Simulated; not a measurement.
# Cu2SrP2, a composed functional: a self-consistent calculation at fixed positions

Program: an electronic-structure code (development build), plane waves with its own PAW datasets. The cell is a known structure type with other elements put in, then strained and with its atoms displaced. It was generated, and needn't be a real material.

## Input

Lengths are in Å, energies in eV and positions fractional. Keys for the starting density, mixing and convergence are left out.

```yaml
crystal:
  lattice:
    - [-0.002493, 3.775856, 0.00175]
    - [3.698599, -0.002493, 0.068403]
    - [1.737237, 1.883847, -5.985087]
  atoms:
    - { symbol: Cu, position: [0.734433, 0.248159, 0.48339] }
    - { symbol: Cu, position: [0.263017, 0.758431, 0.482958] }
    - { symbol: Sr, position: [0.02988, 0.025769, 0.986875] }
    - { symbol: P, position: [0.379027, 0.380534, 0.301952] }
    - { symbol: P, position: [0.664252, 0.630638, 0.706358] }
kpoints:
  mp_grid: { grid: [5, 5, 3], shift: [0.5, 0.5, 0.0] }
magnetization:
  spin_polarized: false
scf:
  occupations: { method: cold, width: 0.1216 }
  lower_state_search: "off"
hamiltonian:
  pseudopotentials: { kind: paw }
  xc:
    exchange: { pbe: { weight: 1.0, kappa: 0.921, mu: 0.1113 } }
    correlation: lda
basis:
  ecutwfc: 420
```

## Result

- Free energy: -18243.6992 eV per cell, -3648.7398 eV per atom (its zero depends on the PAW datasets)
- Energy extrapolated to zero smearing: -18243.6985 eV per cell
- Valence electrons: 58
- k-points at the start of the run: 38
- Spin: not polarised

Electrons near each atom are the smooth valence density's integral over a sphere (radii in Å: Cu 1.40, Sr 1.40, P 1.39). The spheres may overlap, only waves up to 11 Å⁻¹ are summed, and the values aren't ionic charges.

| Atom | Electrons |
|---|---|
| Cu 1 | 19.38 |
| Cu 2 | 19.39 |
| Sr 3 | 8.06 |
| P 4 | 5.38 |
| P 5 | 4.79 |

Long-wave Fourier components of the smooth valence density, as its integral over the cell times exp(-iG·r), in electrons:

| h k l | d, Å | Re | Im |
|---|---|---|---|
| 0 0 1 | 6.017 | -29.5 | -3.01 |
| 1 0 0 | 3.604 | -0.50 | -0.65 |
| 1 0 1 | 3.602 | 5.48 | 0.19 |
| 0 1 0 | 3.571 | 2.91 | -0.80 |
| 0 1 1 | 3.498 | 2.17 | -0.38 |
| 0 0 2 | 3.009 | 29.9 | 7.08 |
| 0 1 -1 | 2.770 | 5.75 | -0.92 |
| 1 0 -1 | 2.751 | 9.23 | -1.66 |
| 1 0 2 | 2.748 | 4.47 | -1.16 |
| 0 1 2 | 2.670 | 7.34 | -0.08 |
| 1 -1 0 | 2.643 | -20.7 | -1.17 |
| 1 1 1 | 2.640 | -20.7 | -4.12 |
| 1 -1 1 | 2.443 | 29.0 | 3.75 |
| 1 1 0 | 2.442 | 29.0 | -1.43 |

This state isn't known to be the ground state.
